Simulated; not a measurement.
# Se6Gd2Ba2Au2, r2SCAN: a self-consistent calculation at fixed positions

Program: an electronic-structure code (development build), plane waves with its own PAW datasets. The cell is strained, with displaced atoms. It was generated, and needn't be a real material.

## Input

Lengths are in Å, energies in eV and positions fractional. Keys for the starting density, mixing and convergence are left out.

```yaml
crystal:
  lattice:
    - [4.418596, -0.03325, 0.046658]
    - [2.264699, -7.032264, 0.058633]
    - [-0.118053, 0.05361, -10.52483]
  atoms:
    - { symbol: Se, position: [0.368974, 0.255832, 0.942727] }
    - { symbol: Se, position: [0.707624, 0.699177, 0.453878] }
    - { symbol: Se, position: [0.572942, 0.732751, 0.060498] }
    - { symbol: Se, position: [0.334899, 0.302391, 0.534573] }
    - { symbol: Gd, position: [0.870252, 0.981334, 0.997922] }
    - { symbol: Gd, position: [0.075772, 0.954288, 0.500027] }
    - { symbol: Ba, position: [0.76853, 0.505158, 0.741932] }
    - { symbol: Ba, position: [0.292305, 0.461689, 0.238892] }
    - { symbol: Se, position: [0.174569, 0.814084, 0.73478] }
    - { symbol: Se, position: [0.921061, 0.133979, 0.265039] }
    - { symbol: Au, position: [0.542542, 0.054122, 0.779223] }
    - { symbol: Au, position: [0.481557, 0.978875, 0.261995] }
kpoints:
  mp_grid: { grid: [4, 3, 2], shift: [0.5, 0.0, 0.0] }
magnetization:
  spin_polarized: false
scf:
  occupations: { method: fermi_dirac }
  lower_state_search: standard
hamiltonian:
  pseudopotentials: { kind: paw }
  xc: r2scan
basis:
  ecutwfc: 500
```

## Result

- Free energy: -89818.2150 eV per cell, -7484.8513 eV per atom (its zero depends on the PAW datasets)
- Energy extrapolated to zero smearing: -89818.0095 eV per cell
- Valence electrons: 190
- k-points at the start of the run: 12
- Spin: not polarised

Electrons near each atom are the smooth valence density's integral over a sphere (radii in Å: Se 1.40, Gd 1.40, Ba 1.40, Au 1.40). The spheres may overlap, only waves up to 11 Å⁻¹ are summed, and the values aren't ionic charges.

| Atom | Electrons |
|---|---|
| Se 1 | 15.42 |
| Se 2 | 15.07 |
| Se 3 | 15.13 |
| Se 4 | 14.96 |
| Gd 5 | 15.96 |
| Gd 6 | 15.80 |
| Ba 7 | 7.36 |
| Ba 8 | 7.34 |
| Se 9 | 15.19 |
| Se 10 | 15.35 |
| Au 11 | 18.03 |
| Au 12 | 17.97 |

Long-wave Fourier components of the smooth valence density, as its integral over the cell times exp(-iG·r), in electrons:

| h k l | d, Å | Re | Im |
|---|---|---|---|
| 0 0 1 | 10.523 | -1.94 | -1.38 |
| 0 1 0 | 7.015 | 52.9 | 3.81 |
| 0 1 -1 | 5.864 | 8.51 | 0.33 |
| 0 1 1 | 5.810 | 6.60 | -8.24 |
| 0 0 2 | 5.261 | 2.93 | 8.26 |
| 1 1 0 | 4.232 | -14.1 | 9.14 |
| 0 1 -2 | 4.229 | -24.0 | -4.13 |
| 1 0 0 | 4.195 | -22.2 | -1.87 |
| 0 1 2 | 4.189 | -2.13 | 15.2 |
| 1 1 -1 | 3.959 | 15.9 | 7.96 |
| 1 0 -1 | 3.921 | -28.1 | 13.2 |
| 1 1 1 | 3.894 | -20.9 | 11.8 |
| 1 0 1 | 3.873 | -1.62 | 9.32 |
| 0 0 3 | 3.507 | -4.06 | -0.21 |

This state isn't known to be the ground state.
